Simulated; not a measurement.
# LiBi2O6, r2SCAN: a self-consistent calculation at fixed positions

Program: an electronic-structure code (development build), plane waves with its own PAW datasets. The cell is a known structure type with other elements put in, at an estimated volume. It was generated, and needn't be a real material.

## Input

Lengths are in Å, energies in eV and positions fractional. Keys for the starting density, mixing and convergence are left out.

```yaml
crystal:
  lattice:
    - [2.627976, 4.551787, 0.0]
    - [-2.627976, 4.551787, 0.0]
    - [0.0, 0.0, 5.065658]
  atoms:
    - { symbol: Li, position: [0.0, 0.0, 0.0] }
    - { symbol: Bi, position: [0.33333, 0.33334, 0.5] }
    - { symbol: Bi, position: [0.66667, 0.66666, 0.5] }
    - { symbol: O, position: [0.6278, 0.3722, 0.2764] }
    - { symbol: O, position: [0.0, 0.6278, 0.2764] }
    - { symbol: O, position: [0.3722, 0.0, 0.2764] }
    - { symbol: O, position: [0.0, 0.3722, 0.7236] }
    - { symbol: O, position: [0.3722, 0.6278, 0.7236] }
    - { symbol: O, position: [0.6278, 0.0, 0.7236] }
kpoints:
  mp_grid: { grid: [4, 4, 4], shift: [0.0, 0.0, 0.5] }
magnetization:
  spin_polarized: false
scf:
  occupations: { method: fermi_dirac, width: 0.0655 }
  lower_state_search: "off"
hamiltonian:
  pseudopotentials: { kind: paw }
  xc: r2scan
basis:
  ecutwfc: 500
```

## Result

- Free energy: -28428.8662 eV per cell, -3158.7629 eV per atom (its zero depends on the PAW datasets)
- Energy extrapolated to zero smearing: -28428.7887 eV per cell
- Valence electrons: 69
- k-points at the start of the run: 10
- Spin: not polarised

Electrons near each atom are the smooth valence density's integral over a sphere (radii in Å: Li 1.40, Bi 1.40, O 0.95). The spheres may overlap, only waves up to 11 Å⁻¹ are summed, and the values aren't ionic charges.

| Atom | Electrons |
|---|---|
| Li 1 | 2.38 |
| Bi 2 | 13.68 |
| Bi 3 | 13.68 |
| O 4 | 5.74 |
| O 5 | 5.74 |
| O 6 | 5.74 |
| O 7 | 5.74 |
| O 8 | 5.74 |
| O 9 | 5.74 |

Long-wave Fourier components of the smooth valence density, as its integral over the cell times exp(-iG·r), in electrons:

| h k l | d, Å | Re | Im |
|---|---|---|---|
| 0 0 1 | 5.066 | -25.7 | 0.00 |
| 1 1 0 | 4.552 | -12.6 | 0.00 |
| 0 1 0 | 4.552 | -12.6 | 0.00 |
| 1 0 0 | 4.552 | -12.6 | 0.00 |
| 1 1 1 | 3.386 | 11.2 | 0.00 |
| 1 1 -1 | 3.386 | 11.2 | 0.00 |
| 0 1 1 | 3.386 | 11.2 | 0.00 |
| 0 1 -1 | 3.386 | 11.2 | 0.00 |
| 1 0 1 | 3.386 | 11.2 | 0.00 |
| 1 0 -1 | 3.386 | 11.2 | 0.00 |
| 1 2 0 | 2.628 | 3.47 | 0.00 |
| 1 -1 0 | 2.628 | 3.47 | 0.00 |
| 2 1 0 | 2.628 | 3.47 | 0.00 |
| 0 0 2 | 2.533 | -7.69 | 0.00 |

This state isn't known to be the ground state.
